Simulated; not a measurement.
# K4Li2Al2F12, a composed functional: a self-consistent calculation at fixed positions

Program: an electronic-structure code (development build), plane waves with its own PAW datasets. The cell is strained, with displaced atoms. It was generated, and needn't be a real material.

## Input

Lengths are in Å, energies in eV and positions fractional. Keys for the starting density, mixing and convergence are left out.

```yaml
crystal:
  lattice:
    - [-3.738312, -0.013931, 3.680339]
    - [3.912142, 0.125838, 3.854169]
    - [0.139769, 7.691362, 0.111906]
  atoms:
    - { symbol: K, position: [0.988019, 0.511592, 0.232833] }
    - { symbol: K, position: [0.49785, 0.987609, 0.732674] }
    - { symbol: K, position: [0.021601, 0.477632, 0.753196] }
    - { symbol: K, position: [0.509808, 0.01287, 0.253011] }
    - { symbol: Li, position: [0.972264, 0.013153, 0.486871] }
    - { symbol: Li, position: [0.498315, 0.480942, 0.008169] }
    - { symbol: Al, position: [0.996026, 0.99031, 0.983519] }
    - { symbol: Al, position: [0.501195, 0.476171, 0.49271] }
    - { symbol: F, position: [0.269169, 0.731121, 0.489314] }
    - { symbol: F, position: [0.753902, 0.234116, 0.995693] }
    - { symbol: F, position: [0.04443, 0.990767, 0.217095] }
    - { symbol: F, position: [0.523677, 0.489588, 0.714944] }
    - { symbol: F, position: [0.233734, 0.820694, 0.986995] }
    - { symbol: F, position: [0.735311, 0.250329, 0.511241] }
    - { symbol: F, position: [0.998924, 0.017519, 0.778798] }
    - { symbol: F, position: [0.499373, 0.485157, 0.270233] }
    - { symbol: F, position: [0.232123, 0.224208, 0.000903] }
    - { symbol: F, position: [0.714954, 0.703155, 0.49717] }
    - { symbol: F, position: [0.267, 0.283176, 0.486863] }
    - { symbol: F, position: [0.782456, 0.736213, 0.987951] }
kpoints:
  mp_grid: { grid: [4, 4, 3], shift: [0.5, 0.5, 0.0] }
magnetization:
  spin_polarized: false
scf:
  occupations: { method: fermi_dirac }
  lower_state_search: "off"
hamiltonian:
  pseudopotentials: { kind: paw }
  xc: { exchange: { pbe: 0.65, slater: 0.35 }, correlation: pbesol }
basis:
  ecutwfc: 420
```

## Result

- Free energy: -17182.1689 eV per cell, -859.1084 eV per atom (its zero depends on the PAW datasets)
- Energy extrapolated to zero smearing: -17182.1689 eV per cell
- Valence electrons: 132
- k-points at the start of the run: 24
- Spin: not polarised

Electrons near each atom are the smooth valence density's integral over a sphere (radii in Å: K 1.40, Li 1.40, Al 1.40, F 0.96). The spheres may overlap, only waves up to 11 Å⁻¹ are summed, and the values aren't ionic charges.

| Atom | Electrons |
|---|---|
| K 1 | 7.93 |
| K 2 | 7.93 |
| K 3 | 7.93 |
| K 4 | 7.94 |
| Li 5 | 3.27 |
| Li 6 | 3.35 |
| Al 7 | 6.99 |
| Al 8 | 6.83 |
| F 9 | 6.76 |
| F 10 | 6.76 |
| F 11 | 6.78 |
| F 12 | 6.80 |
| F 13 | 6.87 |
| F 14 | 6.81 |
| F 15 | 6.86 |
| F 16 | 6.81 |
| F 17 | 6.80 |
| F 18 | 6.82 |
| F 19 | 6.84 |
| F 20 | 6.78 |

Long-wave Fourier components of the smooth valence density, as its integral over the cell times exp(-iG·r), in electrons:

| h k l | d, Å | Re | Im |
|---|---|---|---|
| 0 0 1 | 7.685 | 0.29 | 0.25 |
| 0 1 0 | 5.487 | -0.05 | -3.24 |
| 1 0 0 | 5.245 | -0.94 | -0.69 |
| 0 1 1 | 4.566 | 9.76 | 0.31 |
| 0 1 -1 | 4.372 | 7.86 | -0.74 |
| 1 0 -1 | 4.342 | 12.7 | -1.66 |
| 1 0 1 | 4.323 | 8.19 | -0.12 |
| 0 0 2 | 3.843 | 7.56 | 0.27 |
| 1 -1 0 | 3.820 | 6.45 | -5.48 |
| 1 1 0 | 3.763 | 6.79 | -4.05 |
| 1 -1 -1 | 3.470 | 4.99 | -5.29 |
| 1 1 1 | 3.418 | 0.96 | -1.58 |
| 1 -1 1 | 3.374 | -3.35 | -6.70 |
| 1 1 -1 | 3.343 | -2.77 | -2.69 |

This state isn't known to be the ground state.
